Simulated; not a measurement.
# K2Sc2S4, r2SCAN: a self-consistent calculation at fixed positions

Program: an electronic-structure code (development build), plane waves with its own PAW datasets. The cell is strained, with displaced atoms. It was generated, and needn't be a real material.

## Input

Lengths are in Å, energies in eV and positions fractional. Keys for the starting density, mixing and convergence are left out.

```yaml
crystal:
  lattice:
    - [5.770766, 3.291903, -0.016309]
    - [-1.942497, 3.324653, 0.021398]
    - [1.887769, 1.123566, 7.739592]
  atoms:
    - { symbol: K, position: [0.981198, 0.971329, 0.987357] }
    - { symbol: K, position: [0.479481, 0.504775, 0.012112] }
    - { symbol: Sc, position: [0.981566, 0.488715, 0.515525] }
    - { symbol: Sc, position: [0.522251, 0.998856, 0.501577] }
    - { symbol: S, position: [0.279146, 0.513944, 0.705957] }
    - { symbol: S, position: [0.760926, 0.006257, 0.708073] }
    - { symbol: S, position: [0.233052, 0.998271, 0.314617] }
    - { symbol: S, position: [0.739265, 0.441332, 0.286021] }
kpoints:
  mp_grid: { grid: [3, 5, 3], shift: [0.5, 0.0, 0.0] }
magnetization:
  spin_polarized: false
scf:
  occupations: { method: cold, width: 0.125 }
  lower_state_search: "off"
hamiltonian:
  pseudopotentials: { kind: paw }
  xc: r2scan
basis:
  ecutwfc: 500
```

## Result

- Free energy: -11004.7532 eV per cell, -1375.5941 eV per atom (its zero depends on the PAW datasets)
- Energy extrapolated to zero smearing: -11004.7532 eV per cell
- Valence electrons: 64
- k-points at the start of the run: 23
- Spin: not polarised

Electrons near each atom are the smooth valence density's integral over a sphere (radii in Å: K 1.40, Sc 1.40, S 1.32). The spheres may overlap, only waves up to 11 Å⁻¹ are summed, and the values aren't ionic charges.

| Atom | Electrons |
|---|---|
| K 1 | 7.86 |
| K 2 | 7.85 |
| Sc 3 | 9.27 |
| Sc 4 | 9.32 |
| S 5 | 5.33 |
| S 6 | 5.41 |
| S 7 | 5.32 |
| S 8 | 5.35 |

Long-wave Fourier components of the smooth valence density, as its integral over the cell times exp(-iG·r), in electrons:

| h k l | d, Å | Re | Im |
|---|---|---|---|
| 0 0 1 | 7.745 | -9.91 | 1.22 |
| 1 0 0 | 6.395 | -0.35 | 2.27 |
| 1 0 1 | 5.755 | 0.03 | -0.26 |
| 1 0 -1 | 4.383 | 0.07 | -2.42 |
| 0 0 2 | 3.872 | 14.0 | -1.02 |
| 0 1 0 | 3.850 | 0.21 | -0.37 |
| 1 0 2 | 3.799 | 1.18 | 1.90 |
| 0 1 1 | 3.462 | -2.08 | 2.13 |
| 0 1 -1 | 3.433 | 0.57 | 1.58 |
| 1 -1 0 | 3.317 | -2.65 | 1.37 |
| 2 0 1 | 3.286 | -1.40 | 3.65 |
| 1 1 0 | 3.280 | 0.43 | 2.00 |
| 1 -1 1 | 3.205 | 12.4 | 0.36 |
| 2 0 0 | 3.198 | 11.4 | 2.76 |

This state isn't known to be the ground state.
